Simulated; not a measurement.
# B2Ni8La2, PBE: a self-consistent calculation at fixed positions

Program: an electronic-structure code (development build), plane waves with its own PAW datasets. The cell matches entry 4331446 of the Crystallography Open Database, at 1.020 times its volume per atom.

## Input

Lengths are in Å, energies in eV and positions fractional. Keys for the starting density, mixing and convergence are left out.

```yaml
crystal:
  lattice:
    - [2.633407, 4.56118, 0.0]
    - [-2.633397, 4.56118, 0.0]
    - [0.0, 0.0, 7.082853]
  atoms:
    - { symbol: B, position: [0.33333, 0.33333, 0.5] }
    - { symbol: B, position: [0.66667, 0.66666, 0.5] }
    - { symbol: Ni, position: [0.5, 0.5, 0.256] }
    - { symbol: Ni, position: [0.5, 0.0, 0.256] }
    - { symbol: Ni, position: [0.0, 0.5, 0.256] }
    - { symbol: Ni, position: [0.0, 0.5, 0.744] }
    - { symbol: Ni, position: [0.5, 0.0, 0.744] }
    - { symbol: Ni, position: [0.5, 0.5, 0.744] }
    - { symbol: Ni, position: [0.33333, 0.33333, 0.0] }
    - { symbol: Ni, position: [0.66667, 0.66666, 0.0] }
    - { symbol: La, position: [0.0, 0.0, 0.5] }
    - { symbol: La, position: [0.0, 0.0, 0.0] }
kpoints:
  mp_grid: { grid: [4, 4, 3], shift: [0.0, 0.0, 0.5] }
magnetization:
  spin_polarized: false
scf:
  occupations: { method: fermi_dirac, width: 0.0401 }
  lower_state_search: "off"
hamiltonian:
  pseudopotentials: { kind: paw }
  xc: pbe
basis:
  ecutwfc: 420
```

## Result

- Free energy: -59532.3473 eV per cell, -4961.0289 eV per atom (its zero depends on the PAW datasets)
- Energy extrapolated to zero smearing: -59532.3246 eV per cell
- Valence electrons: 172
- k-points at the start of the run: 8
- Spin: not polarised

Electrons near each atom are the smooth valence density's integral over a sphere (radii in Å: B 1.15, Ni 1.38, La 1.40). The spheres may overlap, only waves up to 11 Å⁻¹ are summed, and the values aren't ionic charges.

| Atom | Electrons |
|---|---|
| B 1 | 2.57 |
| B 2 | 2.57 |
| Ni 3 | 17.77 |
| Ni 4 | 17.77 |
| Ni 5 | 17.77 |
| Ni 6 | 17.77 |
| Ni 7 | 17.77 |
| Ni 8 | 17.77 |
| Ni 9 | 17.93 |
| Ni 10 | 17.93 |
| La 11 | 8.32 |
| La 12 | 8.35 |

Long-wave Fourier components of the smooth valence density, as its integral over the cell times exp(-iG·r), in electrons:

| h k l | d, Å | Re | Im |
|---|---|---|---|
| 0 0 1 | 7.083 | 25.0 | 0.00 |
| 1 1 0 | 4.561 | -35.9 | 0.00 |
| 0 1 0 | 4.561 | -35.9 | 0.00 |
| 1 0 0 | 4.561 | -35.9 | 0.00 |
| 1 1 1 | 3.835 | -12.1 | 0.00 |
| 1 1 -1 | 3.835 | -12.1 | 0.00 |
| 0 1 1 | 3.835 | -12.1 | 0.00 |
| 0 1 -1 | 3.835 | -12.1 | 0.00 |
| 1 0 1 | 3.835 | -12.1 | 0.00 |
| 1 0 -1 | 3.835 | -12.1 | 0.00 |
| 0 0 2 | 3.541 | -44.4 | 0.00 |
| 1 1 2 | 2.797 | 19.0 | 0.00 |
| 1 1 -2 | 2.797 | 19.0 | 0.00 |
| 0 1 2 | 2.797 | 19.0 | 0.00 |

This state isn't known to be the ground state.
